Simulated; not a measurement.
# Cr2N2, r2SCAN +U with spin-orbit coupling: a self-consistent calculation at fixed positions

Program: an electronic-structure code (development build), plane waves with its own PAW datasets. The cell is strained, with displaced atoms. It was generated, and needn't be a real material.

## Input

Lengths are in Å, energies in eV and positions fractional. Keys for the starting density, mixing and convergence are left out.

```yaml
crystal:
  lattice:
    - [-2.0615, 0.038872, 2.113417]
    - [2.033166, -0.062555, 2.085083]
    - [-0.101428, 4.299687, -0.023683]
  atoms:
    - { symbol: Cr, position: [0.987382, 0.030883, 0.028048], spin: 3, spin_axis: [-0.02358, 0.99971, -0.00551] }
    - { symbol: Cr, position: [0.494639, 0.494941, 0.486021], spin: -3, spin_axis: [-0.02358, 0.99971, -0.00551] }
    - { symbol: "N", position: [0.98309, 0.959335, 0.556374] }
    - { symbol: "N", position: [0.407518, 0.46013, 0.986247] }
kpoints:
  mp_grid: { grid: [6, 6, 4], shift: [0.0, 0.5, 0.5] }
magnetization:
  noncollinear: true
  spin_orbit: true
scf:
  occupations: { method: fermi_dirac }
hamiltonian:
  pseudopotentials: { kind: paw_fr }
  xc: r2scan
  hubbard:
    projectors: all-electron-ortho-atomic
    sites: [{ species: Cr, l: d, u_eff: 2.45 }]
basis:
  ecutwfc: 500
```

## Result

- Free energy: -7532.2697 eV per cell, -1883.0674 eV per atom (its zero depends on the PAW datasets)
- Energy extrapolated to zero smearing: -7532.2695 eV per cell
- Valence electrons: 38
- k-points at the start of the run: 144
- Spin: spinor wavefunctions
- Total spin moment of the cell: about (0.0, 0.0, 0.0) μB

Electrons near each atom are the smooth valence density's integral over a sphere (radii in Å: Cr 1.40, N 1.02). The spheres may overlap, only waves up to 11 Å⁻¹ are summed, and the values aren't ionic charges. The spin moments are the program's own, under a smooth weight round each atom that overlaps its neighbours', so an atom can show some of a neighbour's spin and they needn't add up to the total.

| Atom | Electrons | Spin moment (x, y, z), μB |
|---|---|---|
| Cr 1 | 14.16 | -0.06, 2.52, -0.01 |
| Cr 2 | 13.81 | 0.06, -2.54, 0.01 |
| N 3 | 5.05 | 0.00, -0.18, 0.00 |
| N 4 | 5.13 | -0.01, 0.31, 0.00 |

Eigenvalues of the Hubbard occupation matrices (spin and orbital together):

- Cr 1 3d: 0.10 0.11 0.12 0.26 0.30 0.38 0.41 0.97 0.97 0.97
- Cr 2 3d: 0.09 0.10 0.11 0.26 0.28 0.38 0.39 0.97 0.97 0.99

Long-wave Fourier components of the smooth valence density, as its integral over the cell times exp(-iG·r), in electrons:

| h k l | d, Å | Re | Im |
|---|---|---|---|
| 0 0 1 | 4.296 | 0.13 | -1.10 |
| 1 0 0 | 2.951 | 0.54 | -1.13 |
| 0 1 0 | 2.909 | -0.17 | -2.05 |
| 1 0 1 | 2.463 | 11.0 | -0.91 |
| 0 1 -1 | 2.458 | 11.0 | -2.78 |
| 1 0 -1 | 2.402 | 10.6 | -1.04 |
| 0 1 1 | 2.363 | 9.73 | -2.57 |
| 0 0 2 | 2.148 | 17.9 | -2.35 |
| 1 1 0 | 2.099 | 17.6 | 2.18 |
| 1 -1 0 | 2.045 | 17.5 | 2.23 |
| 1 1 -1 | 1.895 | -0.03 | 0.59 |
| 1 -1 1 | 1.883 | 0.11 | 1.72 |
| 1 1 1 | 1.877 | -0.91 | -1.24 |
| 1 -1 -1 | 1.813 | -0.54 | 3.14 |

This state isn't known to be the ground state.
